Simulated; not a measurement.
# Cs2H6B6, a composed functional: a self-consistent calculation at fixed positions

Program: an electronic-structure code (development build), plane waves with its own PAW datasets. The cell matches entry 1540351 of the Crystallography Open Database, at 1.034 times its volume per atom.

## Input

Lengths are in Å, energies in eV and positions fractional. Keys for the starting density, mixing and convergence are left out.

```yaml
crystal:
  lattice:
    - [0.0, 4.83593297, 4.83593297]
    - [4.83593297, 0.0, 4.83593297]
    - [4.83593297, 4.83593297, 0.0]
  atoms:
    - { symbol: Cs, position: [0.25, 0.25, 0.25] }
    - { symbol: Cs, position: [0.75, 0.75, 0.75] }
    - { symbol: H, position: [0.7565, 0.2435, 0.2435] }
    - { symbol: H, position: [0.2435, 0.7565, 0.2435] }
    - { symbol: H, position: [0.2435, 0.7565, 0.7565] }
    - { symbol: H, position: [0.7565, 0.2435, 0.7565] }
    - { symbol: H, position: [0.2435, 0.2435, 0.7565] }
    - { symbol: H, position: [0.7565, 0.7565, 0.2435] }
    - { symbol: B, position: [0.8726, 0.1274, 0.1274] }
    - { symbol: B, position: [0.1274, 0.8726, 0.1274] }
    - { symbol: B, position: [0.1274, 0.8726, 0.8726] }
    - { symbol: B, position: [0.8726, 0.1274, 0.8726] }
    - { symbol: B, position: [0.1274, 0.1274, 0.8726] }
    - { symbol: B, position: [0.8726, 0.8726, 0.1274] }
kpoints:
  mp_grid: { grid: [3, 3, 3], shift: [0.0, 0.0, 0.0] }
magnetization:
  spin_polarized: false
scf:
  occupations: { method: fermi_dirac }
  lower_state_search: "off"
hamiltonian:
  pseudopotentials: { kind: paw }
  xc:
    exchange: { pbe: { weight: 1.0, kappa: 1.002, mu: 0.1073 } }
    correlation: lyp
basis:
  ecutwfc: 420
```

## Result

- Free energy: -12114.1920 eV per cell, -865.2994 eV per atom (its zero depends on the PAW datasets)
- Energy extrapolated to zero smearing: -12114.1920 eV per cell
- Valence electrons: 42
- k-points at the start of the run: 4
- Spin: not polarised

Electrons near each atom are the smooth valence density's integral over a sphere (radii in Å: Cs 1.40, H 0.66, B 1.15). The spheres may overlap, only waves up to 11 Å⁻¹ are summed, and the values aren't ionic charges.

| Atom | Electrons |
|---|---|
| Cs 1 | 6.67 |
| Cs 2 | 6.67 |
| H 3 | 0.84 |
| H 4 | 0.84 |
| H 5 | 0.84 |
| H 6 | 0.84 |
| H 7 | 0.84 |
| H 8 | 0.84 |
| B 9 | 3.64 |
| B 10 | 3.64 |
| B 11 | 3.64 |
| B 12 | 3.64 |
| B 13 | 3.64 |
| B 14 | 3.64 |

Long-wave Fourier components of the smooth valence density, as its integral over the cell times exp(-iG·r), in electrons:

| h k l | d, Å | Re | Im |
|---|---|---|---|
| 0 0 1 | 5.584 | 10.5 | 0.00 |
| 0 1 0 | 5.584 | 10.5 | 0.00 |
| 1 0 0 | 5.584 | 10.5 | 0.00 |
| 1 1 1 | 5.584 | 10.5 | 0.00 |
| 0 1 1 | 4.836 | -0.49 | 0.00 |
| 1 0 1 | 4.836 | -0.49 | 0.00 |
| 1 1 0 | 4.836 | -0.49 | 0.00 |
| 0 1 -1 | 3.420 | 9.18 | 0.00 |
| 1 0 -1 | 3.420 | 9.18 | 0.00 |
| 1 1 2 | 3.420 | 9.18 | 0.00 |
| 1 2 1 | 3.420 | 9.18 | 0.00 |
| 1 -1 0 | 3.420 | 9.18 | 0.00 |
| 2 1 1 | 3.420 | 9.18 | 0.00 |
| 0 1 2 | 2.916 | 1.65 | 0.00 |

This state isn't known to be the ground state.
